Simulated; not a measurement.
# HfLi2F6, revPBE0: a self-consistent calculation at fixed positions

Program: an electronic-structure code (development build), plane waves with its own PAW datasets. The cell is strained, with displaced atoms. It was generated, and needn't be a real material.

## Input

Lengths are in Å, energies in eV and positions fractional. Keys for the starting density, mixing and convergence are left out.

```yaml
crystal:
  lattice:
    - [2.464996, 4.282647, -0.030152]
    - [-2.542391, 4.327331, -0.033783]
    - [0.00339, -0.034465, 4.606199]
  atoms:
    - { symbol: Hf, position: [0.028445, 0.010202, 0.995018] }
    - { symbol: Li, position: [0.335996, 0.354096, 0.441314] }
    - { symbol: Li, position: [0.741349, 0.626655, 0.478011] }
    - { symbol: F, position: [0.060759, 0.330158, 0.23095] }
    - { symbol: F, position: [0.684594, 0.952987, 0.233282] }
    - { symbol: F, position: [0.283714, 0.674872, 0.269406] }
    - { symbol: F, position: [0.683334, 0.350744, 0.733166] }
    - { symbol: F, position: [0.368258, 0.011629, 0.771715] }
    - { symbol: F, position: [0.976805, 0.638861, 0.729791] }
kpoints:
  mp_grid: { grid: [3, 3, 2], shift: [0, 0, 0] }
magnetization:
  spin_polarized: false
scf:
  occupations: { method: fermi_dirac }
hamiltonian:
  pseudopotentials: { kind: paw }
  xc: revpbe0
basis:
  ecutwfc: 420
```

## Result

The hybrid ran on the mesh above. Its free energy and density were then corrected to a 4×4×4 mesh, by adding the change that a revPBE run showed between the two meshes.

- Free energy: -21005.7203 eV per cell, -2333.9689 eV per atom (its zero depends on the PAW datasets)
- Valence electrons: 74
- k-points at the start of the run: 10
- Spin: not polarised

Electrons near each atom are the smooth valence density's integral over a sphere (radii in Å: Hf 1.40, Li 1.40, F 0.96). The spheres may overlap, only waves up to 11 Å⁻¹ are summed, and the values aren't ionic charges.

| Atom | Electrons |
|---|---|
| Hf 1 | 24.03 |
| Li 2 | 4.50 |
| Li 3 | 4.50 |
| F 4 | 6.84 |
| F 5 | 6.78 |
| F 6 | 6.83 |
| F 7 | 6.78 |
| F 8 | 6.79 |
| F 9 | 6.79 |

Long-wave Fourier components of the smooth valence density, as its integral over the cell times exp(-iG·r), in electrons:

| h k l | d, Å | Re | Im |
|---|---|---|---|
| 0 0 1 | 4.606 | 16.7 | -0.39 |
| 0 1 0 | 4.362 | 16.3 | -0.20 |
| 1 1 0 | 4.304 | 11.4 | -3.46 |
| 1 0 0 | 4.295 | 20.4 | -3.99 |
| 0 1 -1 | 3.181 | 20.2 | -1.86 |
| 1 1 -1 | 3.168 | 12.9 | -6.35 |
| 0 1 1 | 3.154 | 24.3 | -2.66 |
| 1 0 -1 | 3.151 | 22.5 | -2.41 |
| 1 0 1 | 3.131 | 13.4 | -5.14 |
| 1 1 1 | 3.122 | 20.9 | -4.81 |
| 1 2 0 | 2.509 | 1.73 | -5.16 |
| 1 -1 0 | 2.503 | 4.97 | -2.12 |
| 2 1 0 | 2.470 | 4.87 | -5.91 |
| 0 0 2 | 2.303 | -10.1 | 0.59 |

This state isn't known to be the ground state.
